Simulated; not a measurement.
# F4Ni2, a composed functional: a self-consistent calculation at fixed positions

Program: an electronic-structure code (development build), plane waves with its own PAW datasets. The cell is a known structure type with other elements put in, at an estimated volume. It was generated, and needn't be a real material.

## Input

Lengths are in Å, energies in eV and positions fractional. Keys for the starting density, mixing and convergence are left out.

```yaml
crystal:
  lattice:
    - [0.0, 3.84317928, 0.0]
    - [3.84317928, 0.0, 0.0]
    - [1.92158914, 1.92158914, -4.80524772]
  atoms:
    - { symbol: F, position: [0.4156, 0.1656, 0.6688] }
    - { symbol: F, position: [0.1656, 0.4156, 0.1688] }
    - { symbol: F, position: [0.5844, 0.8344, 0.3312] }
    - { symbol: F, position: [0.8344, 0.5844, 0.8312] }
    - { symbol: Ni, position: [0.625, 0.375, 0.25], spin: 2.0 }
    - { symbol: Ni, position: [0.375, 0.625, 0.75], spin: -2.0 }
kpoints:
  mp_grid: { grid: [5, 5, 4], shift: [0, 0, 0] }
magnetization:
  spin_polarized: true
scf:
  occupations: { method: fermi_dirac }
hamiltonian:
  pseudopotentials: { kind: paw }
  xc:
    exchange: hjs_pbesol
    correlation: pbesol
    exx: { coeff: 0.349, omega: 0.206 }
basis:
  ecutwfc: 420
```

## Result

- Free energy: -14850.7892 eV per cell, -2475.1315 eV per atom (its zero depends on the PAW datasets)
- Energy extrapolated to zero smearing: -14850.7892 eV per cell
- Valence electrons: 64
- k-points at the start of the run: 33
- Spin: collinear
- Total spin moment of the cell: about 0.0 μB

Electrons near each atom are the smooth valence density's integral over a sphere (radii in Å: F 0.96, Ni 1.38). The spheres may overlap, only waves up to 11 Å⁻¹ are summed, and the values aren't ionic charges. The spin moments are the program's own, from other spheres that don't overlap.

| Atom | Electrons | Spin moment, μB |
|---|---|---|
| F 1 | 6.82 | -0.02 |
| F 2 | 6.82 | 0.02 |
| F 3 | 6.82 | 0.02 |
| F 4 | 6.82 | -0.02 |
| Ni 5 | 17.81 | 1.78 |
| Ni 6 | 17.81 | -1.78 |

Long-wave Fourier components of the smooth valence density, as its integral over the cell times exp(-iG·r), in electrons:

| h k l | d, Å | Re | Im |
|---|---|---|---|
| 0 1 0 | 3.568 | -24.5 | 0.00 |
| 0 1 1 | 3.568 | -24.5 | 0.00 |
| 1 0 0 | 3.568 | -24.5 | 0.00 |
| 1 0 1 | 3.568 | 24.5 | 0.00 |
| 0 1 2 | 2.461 | 7.57 | 0.00 |
| 0 1 -1 | 2.461 | 7.57 | 0.00 |
| 1 0 2 | 2.461 | 7.57 | 0.00 |
| 1 0 -1 | 2.461 | -7.57 | 0.00 |
| 0 0 2 | 2.403 | -33.9 | 0.00 |
| 1 1 0 | 2.365 | 7.29 | 0.00 |
| 1 1 2 | 2.365 | -7.29 | 0.00 |
| 1 -1 1 | 2.365 | -7.29 | 0.00 |
| 1 -1 -1 | 2.365 | 7.29 | 0.00 |
| 0 2 1 | 1.922 | 35.7 | 0.00 |

This state isn't known to be the ground state.
